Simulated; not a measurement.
# Eu4Si8, PBE: a self-consistent calculation at fixed positions

Program: an electronic-structure code (development build), plane waves with its own PAW datasets. The cell matches entry 1527357 of the Crystallography Open Database, at 0.997 times its volume per atom.

## Input

Lengths are in Å, energies in eV and positions fractional. Keys for the starting density, mixing and convergence are left out.

```yaml
crystal:
  lattice:
    - [-4.29955384, 4.29955384, 13.63589913]
    - [2.14977692, -2.14977692, 6.81794957]
    - [2.14977692, 2.14977692, -6.81794957]
  atoms:
    - { symbol: Eu, position: [0.0, 0.0, 0.0], spin: 7.0 }
    - { symbol: Eu, position: [0.5, 0.0, 0.0], spin: -7.0 }
    - { symbol: Eu, position: [0.375, 0.25, 0.5], spin: 7.0 }
    - { symbol: Eu, position: [0.875, 0.25, 0.5], spin: -7.0 }
    - { symbol: Si, position: [0.207, 0.414, 0.0] }
    - { symbol: Si, position: [0.707, 0.414, 0.0] }
    - { symbol: Si, position: [0.082, 0.664, 0.5] }
    - { symbol: Si, position: [0.582, 0.664, 0.5] }
    - { symbol: Si, position: [0.168, 0.836, 0.5] }
    - { symbol: Si, position: [0.668, 0.836, 0.5] }
    - { symbol: Si, position: [0.293, 0.586, 0.0] }
    - { symbol: Si, position: [0.793, 0.586, 0.0] }
kpoints:
  mp_grid: { grid: [3, 5, 6], shift: [0.0, 0.0, 0.5] }
magnetization:
  spin_polarized: true
scf:
  occupations: { method: fermi_dirac }
hamiltonian:
  pseudopotentials: { kind: paw }
  xc: pbe
basis:
  ecutwfc: 420
```

## Result

- Free energy: -40159.1011 eV per cell, -3346.5918 eV per atom (its zero depends on the PAW datasets)
- Energy extrapolated to zero smearing: -40158.9477 eV per cell
- Valence electrons: 100
- k-points at the start of the run: 45
- Spin: collinear
- Total spin moment of the cell: about 0.0 μB

Electrons near each atom are the smooth valence density's integral over a sphere (radii in Å: Eu 1.40, Si 1.40). The spheres may overlap, only waves up to 11 Å⁻¹ are summed, and the values aren't ionic charges. The spin moments are the program's own, from other spheres that don't overlap.

| Atom | Electrons | Spin moment, μB |
|---|---|---|
| Eu 1 | 14.82 | 6.64 |
| Eu 2 | 14.82 | -6.64 |
| Eu 3 | 14.82 | 6.64 |
| Eu 4 | 14.82 | -6.64 |
| Si 5 | 3.50 | 0.00 |
| Si 6 | 3.50 | 0.00 |
| Si 7 | 3.50 | -0.01 |
| Si 8 | 3.50 | 0.01 |
| Si 9 | 3.50 | 0.00 |
| Si 10 | 3.50 | 0.00 |
| Si 11 | 3.50 | -0.01 |
| Si 12 | 3.50 | 0.01 |

Long-wave Fourier components of the smooth valence density, as its integral over the cell times exp(-iG·r), in electrons:

| h k l | d, Å | Re | Im |
|---|---|---|---|
| 0 1 -1 | 4.101 | 17.3 | 17.3 |
| 0 1 0 | 4.101 | 17.3 | -17.3 |
| 2 0 -1 | 4.101 | 17.3 | -17.3 |
| 2 0 0 | 4.101 | 17.3 | 17.3 |
| 4 2 -2 | 3.409 | 36.2 | 0.00 |
| 2 2 -2 | 3.123 | 20.2 | -20.2 |
| 2 2 -1 | 3.123 | 20.2 | 20.2 |
| 4 1 -2 | 3.123 | 20.2 | 20.2 |
| 4 1 -1 | 3.123 | 20.2 | -20.2 |
| 0 2 -1 | 2.777 | 39.1 | 0.00 |
| 2 1 -2 | 2.777 | 39.1 | 0.00 |
| 2 1 0 | 2.777 | 39.1 | 0.00 |
| 4 0 -1 | 2.777 | 39.1 | 0.00 |
| 4 3 -3 | 2.303 | 15.7 | 15.7 |

A later search on this cell and these settings reached a state 1.7 meV per atom lower, so the state above isn't the ground state.
